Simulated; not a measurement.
# O3BaZr, a composed functional: a self-consistent calculation at fixed positions

Program: an electronic-structure code (development build), plane waves with its own PAW datasets. The cell is strained, with displaced atoms. It was generated, and needn't be a real material.

## Input

Lengths are in Å, energies in eV and positions fractional. Keys for the starting density, mixing and convergence are left out.

```yaml
crystal:
  lattice:
    - [4.158643, 0.00522, -0.015421]
    - [0.00522, 4.249836, 0.014213]
    - [-0.015421, 0.014213, 4.192587]
  atoms:
    - { symbol: O, position: [0.024662, 0.522076, 0.481735] }
    - { symbol: O, position: [0.486151, 0.000549, 0.51269] }
    - { symbol: O, position: [0.487582, 0.477441, 0.988143] }
    - { symbol: Ba, position: [0.993078, 0.019706, 0.01314] }
    - { symbol: Zr, position: [0.52711, 0.51248, 0.478143] }
kpoints:
  mp_grid: { grid: [4, 4, 4], shift: [0.5, 0.0, 0.5] }
magnetization:
  spin_polarized: false
scf:
  occupations: { method: fermi_dirac, width: 0.0714 }
  lower_state_search: "off"
hamiltonian:
  pseudopotentials: { kind: paw }
  xc: { exchange: pbe, correlation: none }
basis:
  ecutwfc: 420
```

## Result

- Free energy: -11682.9602 eV per cell, -2336.5920 eV per atom (its zero depends on the PAW datasets)
- Energy extrapolated to zero smearing: -11682.9602 eV per cell
- Valence electrons: 40
- k-points at the start of the run: 32
- Spin: not polarised

Electrons near each atom are the smooth valence density's integral over a sphere (radii in Å: O 0.95, Ba 1.40, Zr 1.40). The spheres may overlap, only waves up to 11 Å⁻¹ are summed, and the values aren't ionic charges.

| Atom | Electrons |
|---|---|
| O 1 | 5.75 |
| O 2 | 5.72 |
| O 3 | 5.74 |
| Ba 4 | 7.38 |
| Zr 5 | 10.40 |

Long-wave Fourier components of the smooth valence density, as its integral over the cell times exp(-iG·r), in electrons:

| h k l | d, Å | Re | Im |
|---|---|---|---|
| 0 1 0 | 4.250 | -7.64 | -0.10 |
| 0 0 1 | 4.192 | -7.62 | -1.32 |
| 1 0 0 | 4.159 | -7.62 | -0.14 |
| 0 1 1 | 2.995 | 4.72 | -1.07 |
| 1 1 0 | 2.976 | 4.54 | 0.23 |
| 0 1 -1 | 2.974 | 4.37 | -3.20 |
| 1 -1 0 | 2.969 | 4.54 | -0.60 |
| 1 0 -1 | 2.963 | 4.38 | 0.61 |
| 1 0 1 | 2.942 | 4.56 | -0.79 |
| 1 -1 -1 | 2.434 | 9.16 | 1.17 |
| 1 1 -1 | 2.427 | 9.12 | 1.36 |
| 1 1 1 | 2.426 | 8.97 | 0.61 |
| 1 -1 1 | 2.411 | 9.08 | 0.43 |
| 0 2 0 | 2.125 | 14.5 | -0.86 |

This state isn't known to be the ground state.
